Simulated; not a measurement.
# Li2, a composed functional: a self-consistent calculation at fixed positions

Program: an electronic-structure code (development build), plane waves with its own PAW datasets. The system is an isolated atom, molecule or cluster in a periodic box.

## Input

Lengths are in Å, energies in eV and positions fractional. Keys for the starting density, mixing and convergence are left out.

```yaml
crystal:
  lattice:
    - [11.432871, 0.0, 0.0]
    - [0.0, 12.409335, 0.0]
    - [0.0, 0.0, 9.939474]
  atoms:
    - { symbol: Li, position: [0.294862, 0.570368, 0.216253] }
    - { symbol: Li, position: [0.418659, 0.76306, 0.128907] }
kpoints:
  mp_grid: { grid: [1, 1, 1], shift: [0.0, 0.0, 0.0] }
magnetization:
  spin_polarized: false
scf:
  occupations: { method: fermi_dirac }
  lower_state_search: "off"
hamiltonian:
  pseudopotentials: { kind: paw }
  xc: { exchange: r2scan, correlation: pbe }
basis:
  ecutwfc: 500
```

## Result

- Free energy: -408.1060 eV per cell, -204.0530 eV per atom (its zero depends on the PAW datasets)
- Energy extrapolated to zero smearing: -408.1058 eV per cell
- Valence electrons: 6
- k-points at the start of the run: 1
- Spin: not polarised

Electrons near each atom are the smooth valence density's integral over a sphere (radii in Å: Li 1.40). The spheres may overlap, only waves up to 11 Å⁻¹ are summed, and the values aren't ionic charges.

| Atom | Electrons |
|---|---|
| Li 1 | 2.24 |
| Li 2 | 2.24 |

Long-wave Fourier components of the smooth valence density, as its integral over the cell times exp(-iG·r), in electrons:

| h k l | d, Å | Re | Im |
|---|---|---|---|
| 0 1 0 | 12.409 | -2.41 | 4.18 |
| 1 0 0 | 11.433 | -3.24 | -4.08 |
| 0 0 1 | 9.940 | 2.45 | -4.63 |
| 1 1 0 | 8.408 | 3.28 | -0.49 |
| 1 -1 0 | 8.408 | -1.88 | 4.75 |
| 0 1 1 | 7.758 | 2.59 | 4.13 |
| 0 1 -1 | 7.758 | -3.60 | -0.13 |
| 1 0 1 | 7.501 | -4.94 | 0.92 |
| 1 0 -1 | 7.501 | 1.68 | -3.83 |
| 1 1 1 | 6.419 | 1.27 | -3.60 |
| 1 1 -1 | 6.419 | 1.18 | 1.60 |
| 1 -1 1 | 6.419 | 2.82 | 3.30 |
| 1 -1 -1 | 6.419 | -4.78 | 0.53 |
| 0 2 0 | 6.205 | -1.09 | -1.88 |

This state isn't known to be the ground state.
